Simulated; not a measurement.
# Cu3NbSe4, a composed functional: a self-consistent calculation at fixed positions

Program: an electronic-structure code (development build), plane waves with its own PAW datasets. The cell is a known structure type with other elements put in, at an estimated volume. It was generated, and needn't be a real material.

## Input

Lengths are in Å, energies in eV and positions fractional. Keys for the starting density, mixing and convergence are left out.

```yaml
crystal:
  lattice:
    - [5.691203, 0.0, 0.0]
    - [0.0, 5.691203, 0.0]
    - [0.0, 0.0, 5.691203]
  atoms:
    - { symbol: Cu, position: [0.5, 0.0, 0.0] }
    - { symbol: Cu, position: [0.0, 0.5, 0.0] }
    - { symbol: Cu, position: [0.0, 0.0, 0.5] }
    - { symbol: Nb, position: [0.0, 0.0, 0.0] }
    - { symbol: Se, position: [0.2426, 0.2426, 0.2426] }
    - { symbol: Se, position: [0.2426, 0.7574, 0.7574] }
    - { symbol: Se, position: [0.7574, 0.7574, 0.2426] }
    - { symbol: Se, position: [0.7574, 0.2426, 0.7574] }
kpoints:
  mp_grid: { grid: [3, 3, 3], shift: [0.0, 0.0, 0.0] }
magnetization:
  spin_polarized: false
scf:
  occupations: { method: gaussian, width: 0.0122 }
  lower_state_search: "off"
hamiltonian:
  pseudopotentials: { kind: paw }
  xc: { exchange: { rpw86: 0.83, b88: 0.17 }, correlation: pbesol }
basis:
  ecutwfc: 420
```

## Result

- Free energy: -46587.0883 eV per cell, -5823.3860 eV per atom (its zero depends on the PAW datasets)
- Energy extrapolated to zero smearing: -46587.0883 eV per cell
- Valence electrons: 134
- k-points at the start of the run: 4
- Spin: not polarised

Electrons near each atom are the smooth valence density's integral over a sphere (radii in Å: Cu 1.40, Nb 1.40, Se 1.40). The spheres may overlap, only waves up to 11 Å⁻¹ are summed, and the values aren't ionic charges.

| Atom | Electrons |
|---|---|
| Cu 1 | 18.69 |
| Cu 2 | 18.69 |
| Cu 3 | 18.69 |
| Nb 4 | 11.60 |
| Se 5 | 15.23 |
| Se 6 | 15.23 |
| Se 7 | 15.23 |
| Se 8 | 15.23 |

Long-wave Fourier components of the smooth valence density, as its integral over the cell times exp(-iG·r), in electrons:

| h k l | d, Å | Re | Im |
|---|---|---|---|
| 0 0 1 | 5.691 | 30.6 | 0.00 |
| 0 1 0 | 5.691 | 30.6 | 0.00 |
| 1 0 0 | 5.691 | 30.6 | 0.00 |
| 0 1 1 | 4.024 | -7.29 | 0.00 |
| 0 1 -1 | 4.024 | -7.29 | 0.00 |
| 1 0 1 | 4.024 | -7.29 | 0.00 |
| 1 0 -1 | 4.024 | -7.29 | 0.00 |
| 1 1 0 | 4.024 | -7.29 | 0.00 |
| 1 -1 0 | 4.024 | -7.29 | 0.00 |
| 1 1 1 | 3.286 | -37.9 | 45.9 |
| 1 1 -1 | 3.286 | -37.9 | -45.9 |
| 1 -1 1 | 3.286 | -37.9 | -45.9 |
| 1 -1 -1 | 3.286 | -37.9 | 45.9 |
| 0 0 2 | 2.846 | 7.18 | 0.00 |

This state isn't known to be the ground state.
